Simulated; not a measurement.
# O2Na5SNi, r2SCAN: a self-consistent calculation at fixed positions

Program: an electronic-structure code (development build), plane waves with its own PAW datasets. The cell is strained, with displaced atoms. It was generated, and needn't be a real material.

## Input

Lengths are in Å, energies in eV and positions fractional. Keys for the starting density, mixing and convergence are left out.

```yaml
crystal:
  lattice:
    - [4.705979, -0.002188, 0.005002]
    - [-0.002188, 4.689955, 0.008407]
    - [0.008887, 0.014938, 8.347942]
  atoms:
    - { symbol: O, position: [0.994989, 0.022149, 0.216636] }
    - { symbol: O, position: [0.994833, 0.00555, 0.776627] }
    - { symbol: Na, position: [0.993051, 0.489978, 0.254977] }
    - { symbol: Na, position: [0.498999, 0.99496, 0.263111] }
    - { symbol: Na, position: [0.013005, 0.511709, 0.746299] }
    - { symbol: Na, position: [0.506066, 0.02098, 0.743725] }
    - { symbol: S, position: [0.5029, 0.500811, 0.497552] }
    - { symbol: Na, position: [0.997294, 0.01386, 0.499329] }
    - { symbol: Ni, position: [0.996376, 0.987716, 0.992706] }
kpoints:
  mp_grid: { grid: [4, 4, 2], shift: [0.5, 0.5, 0.0] }
magnetization:
  spin_polarized: false
scf:
  occupations: { method: fermi_dirac }
  lower_state_search: "off"
hamiltonian:
  pseudopotentials: { kind: paw }
  xc: r2scan
basis:
  ecutwfc: 500
```

## Result

- Free energy: -15336.4770 eV per cell, -1704.0530 eV per atom (its zero depends on the PAW datasets)
- Energy extrapolated to zero smearing: -15336.3641 eV per cell
- Valence electrons: 81
- k-points at the start of the run: 16
- Spin: not polarised

Electrons near each atom are the smooth valence density's integral over a sphere (radii in Å: O 0.95, Na 1.40, S 1.32, Ni 1.38). The spheres may overlap, only waves up to 11 Å⁻¹ are summed, and the values aren't ionic charges.

| Atom | Electrons |
|---|---|
| O 1 | 5.63 |
| O 2 | 5.66 |
| Na 3 | 8.33 |
| Na 4 | 8.29 |
| Na 5 | 8.31 |
| Na 6 | 8.31 |
| S 7 | 5.23 |
| Na 8 | 8.29 |
| Ni 9 | 17.92 |

Long-wave Fourier components of the smooth valence density, as its integral over the cell times exp(-iG·r), in electrons:

| h k l | d, Å | Re | Im |
|---|---|---|---|
| 0 0 1 | 8.348 | 3.89 | 0.72 |
| 1 0 0 | 4.706 | 30.1 | 0.89 |
| 0 1 0 | 4.690 | 29.9 | -1.06 |
| 0 0 2 | 4.174 | -12.7 | 1.92 |
| 1 0 1 | 4.103 | 15.1 | 0.94 |
| 1 0 -1 | 4.096 | 13.9 | -0.53 |
| 0 1 1 | 4.095 | 13.0 | 2.44 |
| 0 1 -1 | 4.083 | 13.9 | 0.88 |
| 1 -1 0 | 3.324 | 6.13 | 0.77 |
| 1 1 0 | 3.320 | 6.34 | 1.57 |
| 1 0 2 | 3.126 | 8.76 | 0.64 |
| 0 1 2 | 3.123 | 8.60 | 3.23 |
| 1 0 -2 | 3.119 | 8.85 | -0.16 |
| 0 1 -2 | 3.112 | 9.34 | 0.51 |

This state isn't known to be the ground state.
